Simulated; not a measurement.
# V2Cl2BeO, PBE +U: a self-consistent calculation at fixed positions

Program: an electronic-structure code (development build), plane waves with its own PAW datasets. The cell is a crystal's, with a point defect. It was generated, and needn't be a real material.

## Input

Lengths are in Å, energies in eV and positions fractional. Keys for the starting density, mixing and convergence are left out.

```yaml
crystal:
  lattice:
    - [3.799249, -0.011681, -0.007287]
    - [-0.010198, 3.266724, -0.006382]
    - [-0.015248, -0.015297, 7.863832]
  atoms:
    - { symbol: V, position: [0.988586, 0.509152, 0.112195], spin: 2.0 }
    - { symbol: V, position: [0.495016, 0.977418, 0.889428], spin: 2.0 }
    - { symbol: Cl, position: [0.998816, 0.003553, 0.331705] }
    - { symbol: Cl, position: [0.532959, 0.497077, 0.668692] }
    - { symbol: Be, position: [0.996114, 0.041486, 0.950052] }
    - { symbol: O, position: [0.467991, 0.470915, 0.051895] }
kpoints:
  mp_grid: { grid: [5, 6, 3], shift: [0.5, 0.0, 0.5] }
magnetization:
  spin_polarized: true
scf:
  occupations: { method: methfessel_paxton, width: 0.0275 }
hamiltonian:
  pseudopotentials: { kind: paw }
  xc: pbe
  hubbard:
    projectors: all-electron-ortho-atomic
    sites: [{ species: V, l: d, u: 5.36, j: 0.55 }]
    double_counting: amf
basis:
  ecutwfc: 420
```

## Result

- Free energy: -8647.7068 eV per cell, -1441.2845 eV per atom (its zero depends on the PAW datasets)
- Energy extrapolated to zero smearing: -8647.7068 eV per cell
- Valence electrons: 48
- k-points at the start of the run: 46
- Spin: collinear
- Total spin moment of the cell: about 0.0 μB

Electrons near each atom are the smooth valence density's integral over a sphere (radii in Å: V 1.40, Cl 1.28, Be 1.31, O 0.95). The spheres may overlap, only waves up to 11 Å⁻¹ are summed, and the values aren't ionic charges. The spin moments are the program's own, from other spheres that don't overlap.

| Atom | Electrons | Spin moment, μB |
|---|---|---|
| V 1 | 12.80 | 0.23 |
| V 2 | 12.71 | -0.18 |
| Cl 3 | 6.27 | 0.00 |
| Cl 4 | 6.26 | -0.01 |
| Be 5 | 2.91 | 0.02 |
| O 6 | 5.77 | -0.02 |

Long-wave Fourier components of the smooth valence density, as its integral over the cell times exp(-iG·r), in electrons:

| h k l | d, Å | Re | Im |
|---|---|---|---|
| 0 0 1 | 7.864 | 19.1 | -1.42 |
| 0 0 2 | 3.932 | 3.38 | -2.44 |
| 1 0 0 | 3.799 | -3.81 | 0.42 |
| 1 0 -1 | 3.426 | -3.28 | 16.1 |
| 1 0 1 | 3.416 | -4.19 | -18.0 |
| 0 1 0 | 3.267 | -3.80 | 0.57 |
| 0 1 -1 | 3.021 | -2.74 | -5.58 |
| 0 1 1 | 3.013 | -4.19 | 6.48 |
| 1 0 -2 | 2.737 | -3.69 | 6.66 |
| 1 0 2 | 2.727 | -2.21 | -8.55 |
| 0 0 3 | 2.621 | 0.71 | -2.84 |
| 0 1 -2 | 2.518 | -1.51 | -21.5 |
| 0 1 2 | 2.508 | -3.57 | 20.8 |
| 1 -1 0 | 2.485 | -5.18 | -0.41 |

This state isn't known to be the ground state.
